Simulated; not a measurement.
# Ca7S8, LDA: a self-consistent calculation at fixed positions

Program: an electronic-structure code (development build), plane waves with its own PAW datasets. The cell is a crystal's, with a point defect. It was generated, and needn't be a real material.

## Input

Lengths are in Å, energies in eV and positions fractional. Keys for the starting density, mixing and convergence are left out.

```yaml
crystal:
  lattice:
    - [0.0, 5.69321692, 5.69321692]
    - [5.69321692, 0.0, 5.69321692]
    - [5.69321692, 5.69321692, 0.0]
  atoms:
    - { symbol: Ca, position: [0.0, 0.0, 0.5] }
    - { symbol: Ca, position: [0.0, 0.5, 0.0] }
    - { symbol: Ca, position: [0.0, 0.5, 0.5] }
    - { symbol: Ca, position: [0.5, 0.0, 0.0] }
    - { symbol: Ca, position: [0.5, 0.0, 0.5] }
    - { symbol: Ca, position: [0.5, 0.5, 0.0] }
    - { symbol: Ca, position: [0.5, 0.5, 0.5] }
    - { symbol: S, position: [0.25, 0.25, 0.25] }
    - { symbol: S, position: [0.257679664, 0.257679664, 0.742320336], spin: 0.3333 }
    - { symbol: S, position: [0.257679664, 0.742320336, 0.257679664], spin: 0.3333 }
    - { symbol: S, position: [0.257679664, 0.742320336, 0.742320336], spin: 0.3333 }
    - { symbol: S, position: [0.742320336, 0.257679664, 0.257679664], spin: 0.3333 }
    - { symbol: S, position: [0.742320336, 0.257679664, 0.742320336], spin: 0.3333 }
    - { symbol: S, position: [0.742320336, 0.742320336, 0.257679664], spin: 0.3333 }
    - { symbol: S, position: [0.75, 0.75, 0.75] }
kpoints:
  mp_grid: { grid: [3, 3, 3], shift: [0.0, 0.0, 0.0] }
magnetization:
  spin_polarized: true
scf:
  occupations: { method: fermi_dirac }
hamiltonian:
  pseudopotentials: { kind: paw }
  xc: lda
basis:
  ecutwfc: 420
```

## Result

- Free energy: -19393.0547 eV per cell, -1292.8703 eV per atom (its zero depends on the PAW datasets)
- Energy extrapolated to zero smearing: -19392.9247 eV per cell
- Valence electrons: 118
- k-points at the start of the run: 4
- Spin: collinear, with every site's spin moment under 0.01 μB

Electrons near each atom are the smooth valence density's integral over a sphere (radii in Å: Ca 1.40, S 1.32). The spheres may overlap, only waves up to 11 Å⁻¹ are summed, and the values aren't ionic charges.

| Atom | Electrons |
|---|---|
| Ca 1 | 8.47 |
| Ca 2 | 8.47 |
| Ca 3 | 8.47 |
| Ca 4 | 8.47 |
| Ca 5 | 8.47 |
| Ca 6 | 8.47 |
| Ca 7 | 8.60 |
| S 8 | 5.34 |
| S 9 | 5.25 |
| S 10 | 5.25 |
| S 11 | 5.25 |
| S 12 | 5.25 |
| S 13 | 5.25 |
| S 14 | 5.25 |
| S 15 | 5.34 |

Long-wave Fourier components of the smooth valence density, as its integral over the cell times exp(-iG·r), in electrons:

| h k l | d, Å | Re | Im |
|---|---|---|---|
| 0 0 1 | 6.574 | -9.98 | 0.00 |
| 0 1 0 | 6.574 | -9.98 | 0.00 |
| 1 0 0 | 6.574 | -9.98 | 0.00 |
| 1 1 1 | 6.574 | -9.98 | 0.00 |
| 0 1 1 | 5.693 | -7.92 | 0.00 |
| 1 0 1 | 5.693 | -7.92 | 0.00 |
| 1 1 0 | 5.693 | -7.92 | 0.00 |
| 0 1 -1 | 4.026 | -6.65 | 0.00 |
| 1 0 -1 | 4.026 | -6.65 | 0.00 |
| 1 1 2 | 4.026 | -6.65 | 0.00 |
| 1 2 1 | 4.026 | -6.65 | 0.00 |
| 1 -1 0 | 4.026 | -6.65 | 0.00 |
| 2 1 1 | 4.026 | -6.65 | 0.00 |
| 0 1 2 | 3.433 | -5.84 | 0.00 |

This state isn't known to be the ground state.
